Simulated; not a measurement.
# K6Re2Se4, r2SCAN: a self-consistent calculation at fixed positions

Program: an electronic-structure code (development build), plane waves with its own PAW datasets. The cell is a known structure type with other elements put in, at an estimated volume. It was generated, and needn't be a real material.

## Input

Lengths are in Å, energies in eV and positions fractional. Keys for the starting density, mixing and convergence are left out.

```yaml
crystal:
  lattice:
    - [4.446822, 2.567369, 6.023664]
    - [-4.446822, 2.567369, 6.023664]
    - [0.0, -5.134749, 6.023664]
  atoms:
    - { symbol: K, position: [0.9617, 0.5383, 0.25] }
    - { symbol: K, position: [0.25, 0.9617, 0.5383] }
    - { symbol: K, position: [0.5383, 0.25, 0.9617] }
    - { symbol: K, position: [0.0383, 0.4617, 0.75] }
    - { symbol: K, position: [0.75, 0.0383, 0.4617] }
    - { symbol: K, position: [0.4617, 0.75, 0.0383] }
    - { symbol: Re, position: [0.0, 0.0, 0.0] }
    - { symbol: Re, position: [0.5, 0.5, 0.5] }
    - { symbol: Se, position: [0.13329, 0.13329, 0.13329] }
    - { symbol: Se, position: [0.36671, 0.36671, 0.36671] }
    - { symbol: Se, position: [0.86671, 0.86671, 0.86671] }
    - { symbol: Se, position: [0.63329, 0.63329, 0.63329] }
kpoints:
  mp_grid: { grid: [3, 3, 3], shift: [0.5, 0.5, 0.5] }
magnetization:
  spin_polarized: false
scf:
  occupations: { method: fermi_dirac }
  lower_state_search: "off"
hamiltonian:
  pseudopotentials: { kind: paw }
  xc: r2scan
basis:
  ecutwfc: 500
```

## Result

- Free energy: -52931.8918 eV per cell, -4410.9910 eV per atom (its zero depends on the PAW datasets)
- Energy extrapolated to zero smearing: -52931.7510 eV per cell
- Valence electrons: 148
- k-points at the start of the run: 6
- Spin: not polarised

Electrons near each atom are the smooth valence density's integral over a sphere (radii in Å: K 1.40, Re 1.40, Se 1.40). The spheres may overlap, only waves up to 11 Å⁻¹ are summed, and the values aren't ionic charges.

| Atom | Electrons |
|---|---|
| K 1 | 7.85 |
| K 2 | 7.85 |
| K 3 | 7.85 |
| K 4 | 7.85 |
| K 5 | 7.85 |
| K 6 | 7.85 |
| Re 7 | 13.42 |
| Re 8 | 13.42 |
| Se 9 | 15.14 |
| Se 10 | 15.14 |
| Se 11 | 15.14 |
| Se 12 | 15.14 |

Long-wave Fourier components of the smooth valence density, as its integral over the cell times exp(-iG·r), in electrons:

| h k l | d, Å | Re | Im |
|---|---|---|---|
| 0 1 1 | 5.862 | 11.9 | 0.00 |
| 1 1 0 | 5.862 | 11.9 | 0.00 |
| 1 0 1 | 5.862 | 11.9 | 0.00 |
| 1 0 -1 | 4.447 | 57.7 | 0.00 |
| 1 -1 0 | 4.447 | 57.7 | 0.00 |
| 0 1 -1 | 4.447 | 57.7 | 0.00 |
| 1 2 1 | 3.897 | -22.1 | 0.00 |
| 1 1 2 | 3.897 | -22.1 | 0.00 |
| 2 1 1 | 3.897 | -22.1 | 0.00 |
| 0 2 1 | 3.578 | -28.0 | 0.00 |
| 1 2 0 | 3.578 | 28.0 | 0.00 |
| 2 0 1 | 3.578 | 28.0 | 0.00 |
| 2 1 0 | 3.578 | -28.0 | 0.00 |
| 0 1 2 | 3.578 | 28.0 | 0.00 |

This state isn't known to be the ground state.
